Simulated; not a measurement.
# I4Tl2Ag2, PBE: a self-consistent calculation at fixed positions

Program: an electronic-structure code (development build), plane waves with its own PAW datasets. The cell is disordered. It was generated, and needn't be a real material.

## Input

Lengths are in Å, energies in eV and positions fractional. Keys for the starting density, mixing and convergence are left out.

```yaml
crystal:
  lattice:
    - [6.316062, 0.101486, -0.390609]
    - [0.445011, 6.464982, -0.6022]
    - [0.811537, -0.894528, 6.832236]
  atoms:
    - { symbol: I, position: [0.05902, 0.504407, 0.804937] }
    - { symbol: I, position: [0.185477, 0.665824, 0.415422] }
    - { symbol: I, position: [0.937058, 0.051721, 0.862009] }
    - { symbol: I, position: [0.779954, 0.799612, 0.188562] }
    - { symbol: Tl, position: [0.253741, 0.074752, 0.227186] }
    - { symbol: Tl, position: [0.680113, 0.470054, 0.485958] }
    - { symbol: Ag, position: [0.494682, 0.41668, 0.024816] }
    - { symbol: Ag, position: [0.455859, 0.935738, 0.75505] }
kpoints:
  mp_grid: { grid: [3, 3, 3], shift: [0.0, 0.0, 0.0] }
magnetization:
  spin_polarized: false
scf:
  occupations: { method: fermi_dirac }
  lower_state_search: "off"
hamiltonian:
  pseudopotentials: { kind: paw }
  xc: pbe
basis:
  ecutwfc: 420
```

## Result

- Free energy: -68119.7407 eV per cell, -8514.9676 eV per atom (its zero depends on the PAW datasets)
- Energy extrapolated to zero smearing: -68119.6891 eV per cell
- Valence electrons: 132
- k-points at the start of the run: 14
- Spin: not polarised

Electrons near each atom are the smooth valence density's integral over a sphere (radii in Å: I 1.40, Tl 1.40, Ag 1.40). The spheres may overlap, only waves up to 11 Å⁻¹ are summed, and the values aren't ionic charges.

| Atom | Electrons |
|---|---|
| I 1 | 15.05 |
| I 2 | 15.06 |
| I 3 | 15.01 |
| I 4 | 15.07 |
| Tl 5 | 11.16 |
| Tl 6 | 11.15 |
| Ag 7 | 17.78 |
| Ag 8 | 17.79 |

Long-wave Fourier components of the smooth valence density, as its integral over the cell times exp(-iG·r), in electrons:

| h k l | d, Å | Re | Im |
|---|---|---|---|
| 0 0 1 | 6.763 | 15.7 | 6.64 |
| 0 1 0 | 6.327 | -3.79 | 13.8 |
| 1 0 0 | 6.286 | -2.26 | -5.01 |
| 0 1 -1 | 5.221 | 0.14 | -20.5 |
| 1 0 1 | 4.786 | -1.32 | 10.8 |
| 1 1 0 | 4.710 | -0.64 | 5.47 |
| 1 0 -1 | 4.441 | -5.55 | 2.47 |
| 1 -1 0 | 4.245 | 2.11 | -6.38 |
| 0 1 1 | 4.189 | 16.3 | -8.03 |
| 1 1 -1 | 4.072 | -7.74 | 14.2 |
| 1 -1 1 | 3.962 | 8.60 | -23.3 |
| 1 1 1 | 3.687 | 7.58 | 4.13 |
| 0 0 2 | 3.381 | -13.4 | 15.8 |
| 1 -1 -1 | 3.314 | 42.3 | 32.0 |

This state isn't known to be the ground state.
